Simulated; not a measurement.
# K3Rh3As3, a composed functional: a self-consistent calculation at fixed positions

Program: an electronic-structure code (development build), plane waves with its own PAW datasets. The cell is a known structure type with other elements put in, then strained and with its atoms displaced. It was generated, and needn't be a real material.

## Input

Lengths are in Å, energies in eV and positions fractional. Keys for the starting density, mixing and convergence are left out.

```yaml
crystal:
  lattice:
    - [7.174913, -0.026191, -0.006747]
    - [-3.610139, 6.299336, 0.00885]
    - [-0.003866, 0.003623, 4.138752]
  atoms:
    - { symbol: K, position: [0.597748, 0.010887, 0.511673] }
    - { symbol: K, position: [0.443203, 0.438139, 0.520404] }
    - { symbol: K, position: [0.027024, 0.590206, 0.499416] }
    - { symbol: Rh, position: [0.26954, 0.00348, 0.977754] }
    - { symbol: Rh, position: [0.745247, 0.763535, 0.992019] }
    - { symbol: Rh, position: [0.990803, 0.245083, 0.058149] }
    - { symbol: As, position: [0.974907, 0.977639, 0.490204] }
    - { symbol: As, position: [0.337512, 0.698756, 0.006934] }
    - { symbol: As, position: [0.656932, 0.331255, 0.027314] }
kpoints:
  mp_grid: { grid: [2, 2, 3], shift: [0, 0, 0] }
magnetization:
  spin_polarized: false
scf:
  occupations: { method: fermi_dirac }
hamiltonian:
  pseudopotentials: { kind: paw }
  xc:
    exchange: hjs_pbesol
    correlation: pbesol
    exx: { coeff: 0.297, omega: 0.192 }
basis:
  ecutwfc: 420
```

## Result

The hybrid ran on the mesh above. Its free energy and density were then corrected to a 3×3×4 mesh, by adding the change that a PBEsol run showed between the two meshes.

- Free energy: -38143.9496 eV per cell, -4238.2166 eV per atom (its zero depends on the PAW datasets)
- Valence electrons: 123
- k-points at the start of the run: 8
- Spin: not polarised

Electrons near each atom are the smooth valence density's integral over a sphere (radii in Å: K 1.40, Rh 1.40, As 1.40). The spheres may overlap, only waves up to 11 Å⁻¹ are summed, and the values aren't ionic charges.

| Atom | Electrons |
|---|---|
| K 1 | 8.07 |
| K 2 | 8.00 |
| K 3 | 8.03 |
| Rh 4 | 16.08 |
| Rh 5 | 16.09 |
| Rh 6 | 16.01 |
| As 7 | 13.92 |
| As 8 | 14.05 |
| As 9 | 13.98 |

Long-wave Fourier components of the smooth valence density, as its integral over the cell times exp(-iG·r), in electrons:

| h k l | d, Å | Re | Im |
|---|---|---|---|
| 0 1 0 | 6.286 | 13.5 | 3.22 |
| 1 -1 0 | 6.251 | 5.72 | 1.15 |
| 1 0 0 | 6.212 | 5.70 | 3.31 |
| 0 0 1 | 4.139 | 31.4 | -4.28 |
| 1 -2 0 | 3.630 | 14.6 | -11.2 |
| 1 1 0 | 3.607 | 15.2 | -10.5 |
| 2 -1 0 | 3.587 | 9.43 | 23.3 |
| 0 1 1 | 3.459 | -7.59 | 1.17 |
| 1 -1 -1 | 3.455 | -12.4 | -2.59 |
| 0 1 -1 | 3.454 | 3.64 | -2.33 |
| 1 -1 1 | 3.447 | -3.69 | 0.25 |
| 1 0 -1 | 3.446 | -11.3 | 3.40 |
| 1 0 1 | 3.443 | -6.21 | -6.42 |
| 0 2 0 | 3.143 | -3.57 | 4.38 |

This state isn't known to be the ground state.
